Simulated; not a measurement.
# Li3FO2H2, r2SCAN: a self-consistent calculation at fixed positions

Program: an electronic-structure code (development build), plane waves with its own PAW datasets. The cell is a stack of two films. It was generated, and needn't be a real material.

## Input

Lengths are in Å, energies in eV and positions fractional. Keys for the starting density, mixing and convergence are left out.

```yaml
crystal:
  lattice:
    - [3.218971, 0.025085, -0.005911]
    - [0.739457, 3.039695, 0.004471]
    - [-0.015412, 0.016042, 8.391253]
  atoms:
    - { symbol: Li, position: [0.511631, 0.108596, 0.154018] }
    - { symbol: F, position: [0.836557, 0.428091, 0.053088] }
    - { symbol: O, position: [0.949144, 0.930114, 0.613369] }
    - { symbol: O, position: [0.432701, 0.425724, 0.332528] }
    - { symbol: H, position: [0.931904, 0.972127, 0.758726] }
    - { symbol: H, position: [0.435651, 0.45127, 0.870671] }
    - { symbol: Li, position: [0.963819, 0.452103, 0.467204] }
    - { symbol: Li, position: [0.422236, 0.949965, 0.474795] }
kpoints:
  mp_grid: { grid: [6, 6, 2], shift: [0.0, 0.0, 0.0] }
magnetization:
  spin_polarized: false
scf:
  occupations: { method: fermi_dirac, width: 0.0114 }
  lower_state_search: "off"
hamiltonian:
  pseudopotentials: { kind: paw }
  xc: r2scan
basis:
  ecutwfc: 500
```

## Result

- Free energy: -2593.3455 eV per cell, -324.1682 eV per atom (its zero depends on the PAW datasets)
- Energy extrapolated to zero smearing: -2593.3438 eV per cell
- Valence electrons: 30
- k-points at the start of the run: 40
- Spin: not polarised

Electrons near each atom are the smooth valence density's integral over a sphere (radii in Å: Li 1.40, F 0.96, O 0.95, H 0.66). The spheres may overlap, only waves up to 11 Å⁻¹ are summed, and the values aren't ionic charges.

| Atom | Electrons |
|---|---|
| Li 1 | 3.62 |
| F 2 | 6.61 |
| O 3 | 5.64 |
| O 4 | 5.61 |
| H 5 | 0.59 |
| H 6 | 0.35 |
| Li 7 | 3.81 |
| Li 8 | 3.79 |

Long-wave Fourier components of the smooth valence density, as its integral over the cell times exp(-iG·r), in electrons:

| h k l | d, Å | Re | Im |
|---|---|---|---|
| 0 0 1 | 8.391 | -4.06 | -5.23 |
| 0 0 2 | 4.196 | 5.57 | -4.34 |
| 1 0 0 | 3.122 | 1.28 | 4.03 |
| 0 1 0 | 3.034 | -3.59 | -3.81 |
| 1 0 -1 | 2.930 | 1.06 | -2.23 |
| 1 0 1 | 2.922 | -0.93 | 11.6 |
| 0 1 1 | 2.857 | -9.75 | 3.27 |
| 0 1 -1 | 2.850 | -0.38 | -10.0 |
| 0 0 3 | 2.797 | 4.41 | -3.13 |
| 1 0 -2 | 2.510 | -0.85 | 10.6 |
| 1 1 0 | 2.502 | 1.55 | 0.40 |
| 1 0 2 | 2.499 | 10.3 | -3.19 |
| 0 1 2 | 2.463 | -0.95 | -5.60 |
| 0 1 -2 | 2.454 | -2.90 | 5.26 |

This state isn't known to be the ground state.
